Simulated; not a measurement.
# Y, a composed functional: a self-consistent calculation at fixed positions

Program: an electronic-structure code (development build), plane waves with its own PAW datasets. The system is an isolated atom, molecule or cluster in a periodic box.

## Input

Lengths are in Å, energies in eV and positions fractional. Keys for the starting density, mixing and convergence are left out.

```yaml
crystal:
  lattice:
    - [7.965605, 0.0, 0.0]
    - [0.0, 8.023061, 0.0]
    - [0.0, 0.0, 8.355815]
  atoms:
    - { symbol: "Y", position: [0.5, 0.5, 0.5], spin: -1.0 }
kpoints:
  mp_grid: { grid: [1, 1, 1], shift: [0.0, 0.0, 0.0] }
magnetization:
  spin_polarized: true
scf:
  occupations: { method: gaussian, width: 0.0255 }
  lower_state_search: "off"
hamiltonian:
  pseudopotentials: { kind: paw }
  xc: { exchange: r2scan, correlation: pbesol }
basis:
  ecutwfc: 500
```

## Result

- Free energy: -3862.5383 eV per cell, -3862.5383 eV per atom (its zero depends on the PAW datasets)
- Valence electrons: 11
- Spin: collinear
- Total spin moment of the cell: about -1.0 μB

Electrons near each atom are the smooth valence density's integral over a sphere (radii in Å: Y 1.40). The spheres may overlap, only waves up to 11 Å⁻¹ are summed, and the values aren't ionic charges. The spin moments are the program's own, from other spheres that don't overlap.

| Atom | Electrons | Spin moment, μB |
|---|---|---|
| Y 1 | 8.73 | -0.99 |

Long-wave Fourier components of the smooth valence density, as its integral over the cell times exp(-iG·r), in electrons:

| h k l | d, Å | Re | Im |
|---|---|---|---|
| 0 0 1 | 8.356 | -9.56 | 0.00 |
| 0 1 0 | 8.023 | -9.44 | 0.00 |
| 1 0 0 | 7.966 | -9.42 | 0.00 |
| 0 1 1 | 5.787 | 8.40 | 0.00 |
| 0 1 -1 | 5.787 | 8.40 | 0.00 |
| 1 0 1 | 5.766 | 8.39 | 0.00 |
| 1 0 -1 | 5.766 | 8.39 | 0.00 |
| 1 1 0 | 5.653 | 8.25 | 0.00 |
| 1 -1 0 | 5.653 | 8.25 | 0.00 |
| 1 1 1 | 4.682 | -7.47 | 0.00 |
| 1 1 -1 | 4.682 | -7.47 | 0.00 |
| 1 -1 1 | 4.682 | -7.47 | 0.00 |
| 1 -1 -1 | 4.682 | -7.47 | 0.00 |
| 0 0 2 | 4.178 | 7.15 | 0.00 |

A later search on this cell and these settings reached a state 3.4 meV per atom lower, so the state above isn't the ground state.
